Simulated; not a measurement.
# Cs2O4H6, PBE: a self-consistent calculation at fixed positions

Program: an electronic-structure code (development build), plane waves with its own PAW datasets. The cell matches entry 2012559 of the Crystallography Open Database, at 1.024 times its volume per atom.

## Input

Lengths are in Å, energies in eV and positions fractional. Keys for the starting density, mixing and convergence are left out.

```yaml
crystal:
  lattice:
    - [0.0, 4.416366, 0.0]
    - [4.416366, 0.0, 0.0]
    - [2.208183, 2.208183, -7.795256]
  atoms:
    - { symbol: Cs, position: [0.875, 0.125, 0.75] }
    - { symbol: Cs, position: [0.125, 0.875, 0.25] }
    - { symbol: O, position: [0.706, 0.456, 0.088] }
    - { symbol: O, position: [0.456, 0.706, 0.588] }
    - { symbol: O, position: [0.294, 0.544, 0.912] }
    - { symbol: O, position: [0.544, 0.294, 0.412] }
    - { symbol: H, position: [0.625, 0.375, 0.25] }
    - { symbol: H, position: [0.375, 0.625, 0.75] }
    - { symbol: H, position: [0.5, 0.5, 0.0] }
    - { symbol: H, position: [0.5, 0.0, 0.5] }
    - { symbol: H, position: [0.0, 0.5, 0.0] }
    - { symbol: H, position: [0.5, 0.5, 0.5] }
kpoints:
  mp_grid: { grid: [4, 4, 3], shift: [0.5, 0.5, 0.0] }
magnetization:
  spin_polarized: false
scf:
  occupations: { method: fermi_dirac }
  lower_state_search: "off"
hamiltonian:
  pseudopotentials: { kind: paw }
  xc: pbe
basis:
  ecutwfc: 420
```

## Result

- Free energy: -13709.6720 eV per cell, -1142.4727 eV per atom (its zero depends on the PAW datasets)
- Energy extrapolated to zero smearing: -13709.6720 eV per cell
- Valence electrons: 48
- k-points at the start of the run: 16
- Spin: not polarised

Electrons near each atom are the smooth valence density's integral over a sphere (radii in Å: Cs 1.40, O 0.95, H 0.66). The spheres may overlap, only waves up to 11 Å⁻¹ are summed, and the values aren't ionic charges.

| Atom | Electrons |
|---|---|
| Cs 1 | 6.70 |
| Cs 2 | 6.70 |
| O 3 | 5.74 |
| O 4 | 5.74 |
| O 5 | 5.74 |
| O 6 | 5.74 |
| H 7 | 0.73 |
| H 8 | 0.73 |
| H 9 | 0.68 |
| H 10 | 0.68 |
| H 11 | 0.68 |
| H 12 | 0.68 |

Long-wave Fourier components of the smooth valence density, as its integral over the cell times exp(-iG·r), in electrons:

| h k l | d, Å | Re | Im |
|---|---|---|---|
| 0 1 0 | 4.249 | -8.42 | 0.00 |
| 0 1 1 | 4.249 | -8.42 | 0.00 |
| 1 0 0 | 4.249 | -8.42 | 0.00 |
| 1 0 1 | 4.249 | 8.42 | 0.00 |
| 0 0 2 | 3.898 | 1.61 | 0.00 |
| 0 1 2 | 3.365 | -4.87 | 0.00 |
| 0 1 -1 | 3.365 | -4.87 | 0.00 |
| 1 0 2 | 3.365 | -4.87 | 0.00 |
| 1 0 -1 | 3.365 | 4.87 | 0.00 |
| 1 1 0 | 2.899 | 15.9 | 0.00 |
| 1 1 2 | 2.899 | -15.9 | 0.00 |
| 1 -1 1 | 2.899 | -15.9 | 0.00 |
| 1 -1 -1 | 2.899 | 15.9 | 0.00 |
| 0 1 3 | 2.547 | -12.5 | 0.00 |

This state isn't known to be the ground state.
